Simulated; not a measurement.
# Pa4O8, r2SCAN: a self-consistent calculation at fixed positions

Program: an electronic-structure code (development build), plane waves with its own PAW datasets. The cell is strained, with displaced atoms. It was generated, and needn't be a real material.

## Input

Lengths are in Å, energies in eV and positions fractional. Keys for the starting density, mixing and convergence are left out.

```yaml
crystal:
  lattice:
    - [0.158719, 0.063272, 5.636538]
    - [5.716186, 0.104839, 0.158719]
    - [3.042292, 5.873955, 2.9609]
  atoms:
    - { symbol: Pa, position: [0.005112, 0.001539, 0.976117] }
    - { symbol: Pa, position: [0.481466, 0.524917, 0.011073] }
    - { symbol: Pa, position: [0.757946, 0.224513, 0.505951] }
    - { symbol: Pa, position: [0.289612, 0.749147, 0.482926] }
    - { symbol: O, position: [0.138999, 0.123532, 0.232884] }
    - { symbol: O, position: [0.627697, 0.643429, 0.244635] }
    - { symbol: O, position: [0.878688, 0.371161, 0.754888] }
    - { symbol: O, position: [0.364635, 0.855439, 0.765307] }
    - { symbol: O, position: [0.35241, 0.387299, 0.748544] }
    - { symbol: O, position: [0.883446, 0.883993, 0.74309] }
    - { symbol: O, position: [0.6491, 0.147543, 0.250163] }
    - { symbol: O, position: [0.129975, 0.620134, 0.238659] }
kpoints:
  mp_grid: { grid: [4, 4, 3], shift: [0.0, 0.0, 0.0] }
magnetization:
  spin_polarized: false
scf:
  occupations: { method: fermi_dirac }
  lower_state_search: "off"
hamiltonian:
  pseudopotentials: { kind: paw }
  xc: r2scan
basis:
  ecutwfc: 500
```

## Result

- Free energy: -59201.4382 eV per cell, -4933.4532 eV per atom (its zero depends on the PAW datasets)
- Energy extrapolated to zero smearing: -59201.1845 eV per cell
- Valence electrons: 100
- k-points at the start of the run: 26
- Spin: not polarised

Electrons near each atom are the smooth valence density's integral over a sphere (radii in Å: Pa 1.40, O 0.95). The spheres may overlap, only waves up to 11 Å⁻¹ are summed, and the values aren't ionic charges.

| Atom | Electrons |
|---|---|
| Pa 1 | 9.59 |
| Pa 2 | 9.63 |
| Pa 3 | 9.56 |
| Pa 4 | 9.61 |
| O 5 | 5.67 |
| O 6 | 5.74 |
| O 7 | 5.66 |
| O 8 | 5.76 |
| O 9 | 5.70 |
| O 10 | 5.73 |
| O 11 | 5.68 |
| O 12 | 5.73 |

Long-wave Fourier components of the smooth valence density, as the integral over the cell of the density times exp(-iG·r), in electrons:

| h k l | d, Å | Re | Im |
|---|---|---|---|
| 0 0 1 | 5.786 | 1.54 | 0.11 |
| 0 1 1 | 5.192 | -0.43 | 3.00 |
| 1 0 1 | 5.104 | 1.78 | 0.53 |
| 0 1 0 | 5.048 | 0.76 | 1.55 |
| 1 0 0 | 5.021 | -0.27 | -1.93 |
| 1 1 1 | 4.123 | -0.20 | -0.07 |
| 1 -1 0 | 3.901 | -0.03 | 6.93 |
| 1 1 2 | 3.425 | 22.4 | 0.69 |
| 1 1 0 | 3.295 | 23.2 | -1.28 |
| 0 1 2 | 3.250 | -0.31 | 2.99 |
| 1 -1 -1 | 3.250 | 21.3 | -1.88 |
| 1 -1 1 | 3.220 | 19.0 | -0.35 |
| 1 0 2 | 3.213 | -1.22 | 0.55 |
| 1 0 -1 | 3.152 | 0.84 | -3.92 |

This state isn't known to be the ground state.
